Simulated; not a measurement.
# CoO3Ca, LDA +U: a self-consistent calculation at fixed positions

Program: an electronic-structure code (development build), plane waves with its own PAW datasets. The cell is a known structure type with other elements put in, at an estimated volume. It was generated, and needn't be a real material.

## Input

Lengths are in Å, energies in eV and positions fractional. Keys for the starting density, mixing and convergence are left out.

```yaml
crystal:
  lattice:
    - [3.88152564, 0.0, 0.0]
    - [0.0, 3.88152564, 0.0]
    - [0.0, 0.0, 3.88152564]
  atoms:
    - { symbol: Co, position: [0.0, 0.0, 0.0], spin: 5.0 }
    - { symbol: O, position: [0.5, 0.0, 0.0] }
    - { symbol: O, position: [0.0, 0.5, 0.0] }
    - { symbol: O, position: [0.0, 0.0, 0.5] }
    - { symbol: Ca, position: [0.5, 0.5, 0.5] }
kpoints:
  mp_grid: { grid: [5, 5, 5], shift: [0.0, 0.0, 0.0] }
magnetization:
  spin_polarized: true
scf:
  occupations: { method: fermi_dirac, width: 0.0134 }
hamiltonian:
  pseudopotentials: { kind: paw }
  xc: lda
  hubbard:
    projectors: all-electron-ortho-atomic
    sites: [{ species: Co, l: d, u_eff: 3.86 }]
basis:
  ecutwfc: 420
```

## Result

- Free energy: -8499.0389 eV per cell, -1699.8078 eV per atom (its zero depends on the PAW datasets)
- Energy extrapolated to zero smearing: -8499.0378 eV per cell
- Valence electrons: 45
- k-points at the start of the run: 63 (the crystal's symmetry wasn't imposed)
- Spin: collinear
- Total spin moment of the cell: about 3.4 μB

Electrons near each atom are the smooth valence density's integral over a sphere (radii in Å: Co 1.39, O 0.95, Ca 1.40). The spheres may overlap, only waves up to 11 Å⁻¹ are summed, and the values aren't ionic charges. The spin moments are the program's own, from other spheres that don't overlap.

| Atom | Electrons | Spin moment, μB |
|---|---|---|
| Co 1 | 17.42 | 2.46 |
| O 2 | 5.57 | 0.23 |
| O 3 | 5.57 | 0.23 |
| O 4 | 5.57 | 0.23 |
| Ca 5 | 8.32 | 0.00 |

Eigenvalues of the Hubbard occupation matrices (spin up; spin down):

- Co 1 3d: 0.89 0.89 1.00 1.00 1.00; 0.28 0.28 0.36 0.36 0.98

Long-wave Fourier components of the smooth valence density, as the integral over the cell of the density times exp(-iG·r), in electrons:

| h k l | d, Å | Re | Im |
|---|---|---|---|
| 0 0 1 | 3.881 | 12.1 | 0.00 |
| 0 1 0 | 3.881 | 12.1 | 0.00 |
| 1 0 0 | 3.881 | 12.1 | 0.00 |
| 0 1 1 | 2.745 | 12.7 | 0.00 |
| 0 1 -1 | 2.745 | 12.7 | 0.00 |
| 1 0 1 | 2.745 | 12.7 | 0.00 |
| 1 0 -1 | 2.745 | 12.7 | 0.00 |
| 1 1 0 | 2.745 | 12.7 | 0.00 |
| 1 -1 0 | 2.745 | 12.7 | 0.00 |
| 1 1 1 | 2.241 | -4.17 | 0.00 |
| 1 1 -1 | 2.241 | -4.11 | 0.00 |
| 1 -1 1 | 2.241 | -4.11 | 0.00 |
| 1 -1 -1 | 2.241 | -4.11 | 0.00 |
| 0 0 2 | 1.941 | 21.1 | 0.00 |

This state isn't known to be the ground state.
